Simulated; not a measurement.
# Eu2Os2B5Ni, PBE: a self-consistent calculation at fixed positions

Program: an electronic-structure code (development build), plane waves with its own PAW datasets. The cell is a crystal's, with a point defect. It was generated, and needn't be a real material.

## Input

Lengths are in Å, energies in eV and positions fractional. Keys for the starting density, mixing and convergence are left out.

```yaml
crystal:
  lattice:
    - [0.022571, 4.170347, -0.007446]
    - [0.696422, -2.091303, 5.336081]
    - [6.8643, -2.048414, 0.049749]
  atoms:
    - { symbol: Eu, position: [0.072136, 0.366984, 0.265779] }
    - { symbol: Eu, position: [0.40371, 0.546013, 0.790837] }
    - { symbol: Os, position: [0.912436, 0.893553, 0.415953] }
    - { symbol: Os, position: [0.544047, 0.107776, 0.594558] }
    - { symbol: B, position: [0.463569, 0.036537, 0.869288] }
    - { symbol: B, position: [0.498899, 0.916061, 0.161741] }
    - { symbol: Ni, position: [0.967579, 0.974914, 0.986773] }
    - { symbol: B, position: [0.796739, 0.478035, 0.515473] }
    - { symbol: B, position: [0.325722, 0.98541, 0.333064] }
    - { symbol: B, position: [0.078087, 0.068718, 0.659055] }
kpoints:
  mp_grid: { grid: [5, 4, 3], shift: [0.0, 0.5, 0.0] }
magnetization:
  spin_polarized: false
scf:
  occupations: { method: fermi_dirac }
  lower_state_search: "off"
hamiltonian:
  pseudopotentials: { kind: paw }
  xc: pbe
basis:
  ecutwfc: 420
```

## Result

- Free energy: -46907.3900 eV per cell, -4690.7390 eV per atom (its zero depends on the PAW datasets)
- Energy extrapolated to zero smearing: -46906.5396 eV per cell
- Valence electrons: 99
- k-points at the start of the run: 30
- Spin: not polarised

Electrons near each atom are the smooth valence density's integral over a sphere (radii in Å: Eu 1.40, Os 1.40, B 1.15, Ni 1.38). The spheres may overlap, only waves up to 11 Å⁻¹ are summed, and the values aren't ionic charges.

| Atom | Electrons |
|---|---|
| Eu 1 | 14.90 |
| Eu 2 | 14.73 |
| Os 3 | 15.55 |
| Os 4 | 15.60 |
| B 5 | 2.95 |
| B 6 | 2.82 |
| Ni 7 | 17.55 |
| B 8 | 2.82 |
| B 9 | 3.62 |
| B 10 | 3.24 |

Long-wave Fourier components of the smooth valence density, as its integral over the cell times exp(-iG·r), in electrons:

| h k l | d, Å | Re | Im |
|---|---|---|---|
| 0 0 1 | 6.809 | -7.13 | 1.63 |
| 0 1 0 | 5.327 | 21.0 | -4.25 |
| 0 1 1 | 4.509 | -3.26 | 3.06 |
| 0 1 -1 | 3.940 | 2.68 | 6.60 |
| 1 0 0 | 3.791 | 12.1 | -0.95 |
| 1 -1 -1 | 3.779 | 9.99 | 6.48 |
| 1 -1 0 | 3.700 | 16.5 | 11.7 |
| 1 0 -1 | 3.672 | 6.99 | 19.9 |
| 0 0 2 | 3.405 | 2.39 | 9.01 |
| 0 1 2 | 3.068 | 20.7 | 3.80 |
| 1 0 1 | 3.041 | 9.98 | -27.5 |
| 1 -1 -2 | 3.013 | 18.1 | -36.3 |
| 1 -1 1 | 2.896 | 16.4 | 9.28 |
| 1 0 -2 | 2.864 | 10.5 | 3.79 |

This state isn't known to be the ground state.
